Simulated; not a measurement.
# Pt4Na2, PBE: a self-consistent calculation at fixed positions

Program: an electronic-structure code (development build), plane waves with its own PAW datasets. The cell is strained, with displaced atoms. It was generated, and needn't be a real material.

## Input

Lengths are in Å, energies in eV and positions fractional. Keys for the starting density, mixing and convergence are left out.

```yaml
crystal:
  lattice:
    - [0.116188, 3.684771, 3.67693]
    - [3.87549, -0.00129, 3.794408]
    - [3.761876, 3.688635, 0.112324]
  atoms:
    - { symbol: Pt, position: [0.524335, 0.533303, 0.497258] }
    - { symbol: Pt, position: [0.010315, 0.51532, 0.477807] }
    - { symbol: Pt, position: [0.482965, 0.542378, 0.00018] }
    - { symbol: Pt, position: [0.481395, 0.042189, 0.514729] }
    - { symbol: Na, position: [0.108106, 0.111114, 0.153569] }
    - { symbol: Na, position: [0.8847, 0.886426, 0.854735] }
kpoints:
  mp_grid: { grid: [4, 4, 4], shift: [0.0, 0.0, 0.5] }
magnetization:
  spin_polarized: false
scf:
  occupations: { method: fermi_dirac, width: 0.0654 }
  lower_state_search: "off"
hamiltonian:
  pseudopotentials: { kind: paw }
  xc: pbe
basis:
  ecutwfc: 420
```

## Result

- Free energy: -53066.2499 eV per cell, -8844.3750 eV per atom (its zero depends on the PAW datasets)
- Energy extrapolated to zero smearing: -53066.2300 eV per cell
- Valence electrons: 90
- k-points at the start of the run: 32
- Spin: not polarised

Electrons near each atom are the smooth valence density's integral over a sphere (radii in Å: Pt 1.40, Na 1.40). The spheres may overlap, only waves up to 11 Å⁻¹ are summed, and the values aren't ionic charges.

| Atom | Electrons |
|---|---|
| Pt 1 | 17.17 |
| Pt 2 | 17.31 |
| Pt 3 | 17.25 |
| Pt 4 | 17.16 |
| Na 5 | 8.45 |
| Na 6 | 8.45 |

Long-wave Fourier components of the smooth valence density, as its integral over the cell times exp(-iG·r), in electrons:

| h k l | d, Å | Re | Im |
|---|---|---|---|
| 0 1 0 | 4.370 | -16.1 | 4.37 |
| 1 1 1 | 4.368 | 17.6 | -1.20 |
| 0 0 1 | 4.196 | -18.4 | -1.12 |
| 1 0 0 | 4.190 | -15.7 | -1.60 |
| 0 1 1 | 3.755 | -0.04 | 6.03 |
| 1 0 1 | 3.687 | -0.98 | -3.71 |
| 1 1 0 | 3.674 | 1.64 | -2.53 |
| 1 2 1 | 2.711 | -14.3 | -4.94 |
| 1 1 2 | 2.632 | -12.3 | -2.37 |
| 1 -1 0 | 2.630 | 12.4 | 0.31 |
| 0 1 -1 | 2.605 | 11.9 | 0.23 |
| 2 1 1 | 2.601 | -13.3 | -4.02 |
| 1 0 -1 | 2.549 | 11.7 | 1.81 |
| 1 2 2 | 2.296 | -20.4 | 12.2 |

This state isn't known to be the ground state.
